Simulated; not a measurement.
# SbNaF5, r2SCAN: a self-consistent calculation at fixed positions

Program: an electronic-structure code (development build), plane waves with its own PAW datasets. The cell is a crystal's, with a point defect. It was generated, and needn't be a real material.

## Input

Lengths are in Å, energies in eV and positions fractional. Keys for the starting density, mixing and convergence are left out.

```yaml
crystal:
  lattice:
    - [-0.000197, 4.142004, 4.141982]
    - [4.142147, -0.000201, 4.141986]
    - [4.141984, 4.141845, -3.9e-05]
  atoms:
    - { symbol: Sb, position: [0.001286, 0.016071, 0.998784] }
    - { symbol: Na, position: [0.490186, 0.502253, 0.518231] }
    - { symbol: F, position: [0.775021, 0.224489, 0.236107] }
    - { symbol: F, position: [0.210516, 0.784116, 0.218379] }
    - { symbol: F, position: [0.220231, 0.774322, 0.780841] }
    - { symbol: F, position: [0.228332, 0.237112, 0.765997] }
    - { symbol: F, position: [0.771728, 0.765654, 0.233281] }
kpoints:
  mp_grid: { grid: [4, 4, 4], shift: [0.0, 0.0, 0.0] }
magnetization:
  spin_polarized: false
scf:
  occupations: { method: gaussian, width: 0.0154 }
  lower_state_search: "off"
hamiltonian:
  pseudopotentials: { kind: paw }
  xc: r2scan
basis:
  ecutwfc: 500
```

## Result

- Free energy: -12038.5440 eV per cell, -1719.7920 eV per atom (its zero depends on the PAW datasets)
- Energy extrapolated to zero smearing: -12038.5436 eV per cell
- Valence electrons: 59
- k-points at the start of the run: 36
- Spin: not polarised

Electrons near each atom are the smooth valence density's integral over a sphere (radii in Å: Sb 1.40, Na 1.40, F 0.96). The spheres may overlap, only waves up to 11 Å⁻¹ are summed, and the values aren't ionic charges.

| Atom | Electrons |
|---|---|
| Sb 1 | 14.36 |
| Na 2 | 8.34 |
| F 3 | 6.80 |
| F 4 | 6.85 |
| F 5 | 6.78 |
| F 6 | 6.80 |
| F 7 | 6.74 |

Long-wave Fourier components of the smooth valence density, as its integral over the cell times exp(-iG·r), in electrons:

| h k l | d, Å | Re | Im |
|---|---|---|---|
| 0 1 0 | 4.783 | 8.20 | 5.31 |
| 1 0 0 | 4.783 | 9.29 | -6.72 |
| 0 0 1 | 4.783 | 8.17 | -5.46 |
| 1 1 1 | 4.783 | 8.37 | -6.87 |
| 0 1 1 | 4.142 | 24.7 | -1.51 |
| 1 0 1 | 4.142 | 37.3 | -3.38 |
| 1 1 0 | 4.142 | 24.4 | -0.24 |
| 1 -1 0 | 2.929 | 10.8 | -1.04 |
| 1 0 -1 | 2.929 | -0.41 | 0.62 |
| 1 2 1 | 2.929 | -0.68 | -1.68 |
| 0 1 -1 | 2.929 | 10.2 | 2.55 |
| 2 1 1 | 2.929 | 10.6 | -3.52 |
| 1 1 2 | 2.929 | 10.5 | -3.29 |
| 1 -1 -1 | 2.498 | -0.23 | -5.49 |

This state isn't known to be the ground state.
